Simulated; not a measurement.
# Mg2Sb2Sr, HSE06: a self-consistent calculation at fixed positions

Program: an electronic-structure code (development build), plane waves with its own PAW datasets. The cell is strained, with displaced atoms. It was generated, and needn't be a real material.

## Input

Lengths are in Å, energies in eV and positions fractional. Keys for the starting density, mixing and convergence are left out.

```yaml
crystal:
  lattice:
    - [4.513833, -0.151886, -0.125073]
    - [-2.388453, 4.275473, 0.067452]
    - [-0.208366, 0.009456, 7.598354]
  atoms:
    - { symbol: Mg, position: [0.281568, 0.594607, 0.591459] }
    - { symbol: Mg, position: [0.629791, 0.348496, 0.406294] }
    - { symbol: Sb, position: [0.453095, 0.767756, 0.203245] }
    - { symbol: Sb, position: [0.608549, 0.317912, 0.697298] }
    - { symbol: Sr, position: [0.038236, 0.075237, 0.972221] }
kpoints:
  mp_grid: { grid: [3, 3, 1], shift: [0, 0, 0] }
magnetization:
  spin_polarized: false
scf:
  occupations: { method: fermi_dirac }
hamiltonian:
  pseudopotentials: { kind: paw }
  xc: hse06
basis:
  ecutwfc: 420
```

## Result

The hybrid ran on the mesh above. Its free energy and density were then corrected to a 5×4×3 mesh, by adding the change that a PBE run showed between the two meshes.

- Free energy: -20374.0482 eV per cell, -4074.8096 eV per atom (its zero depends on the PAW datasets)
- Valence electrons: 60
- k-points at the start of the run: 5
- Spin: not polarised

Electrons near each atom are the smooth valence density's integral over a sphere (radii in Å: Mg 1.40, Sb 1.40, Sr 1.40). The spheres may overlap, only waves up to 11 Å⁻¹ are summed, and the values aren't ionic charges.

| Atom | Electrons |
|---|---|
| Mg 1 | 9.01 |
| Mg 2 | 9.25 |
| Sb 3 | 13.24 |
| Sb 4 | 13.52 |
| Sr 5 | 8.06 |

Long-wave Fourier components of the smooth valence density, as its integral over the cell times exp(-iG·r), in electrons:

| h k l | d, Å | Re | Im |
|---|---|---|---|
| 0 0 1 | 7.590 | -7.50 | 1.11 |
| 0 1 0 | 4.193 | -9.12 | -3.98 |
| 1 -1 0 | 4.078 | -5.79 | 0.38 |
| 1 0 0 | 3.863 | -19.8 | 0.32 |
| 0 0 2 | 3.795 | -5.57 | -10.4 |
| 0 1 -1 | 3.670 | 2.14 | 10.5 |
| 0 1 1 | 3.670 | 29.4 | -0.18 |
| 1 -1 -1 | 3.669 | -1.72 | 6.05 |
| 1 -1 1 | 3.520 | 18.7 | 9.01 |
| 1 0 -1 | 3.511 | 12.0 | -7.32 |
| 1 0 1 | 3.379 | 8.87 | 2.15 |
| 1 -1 -2 | 2.850 | -4.07 | -4.89 |
| 0 1 -2 | 2.814 | -7.56 | -7.81 |
| 0 1 2 | 2.813 | 10.8 | 1.23 |

This state isn't known to be the ground state.
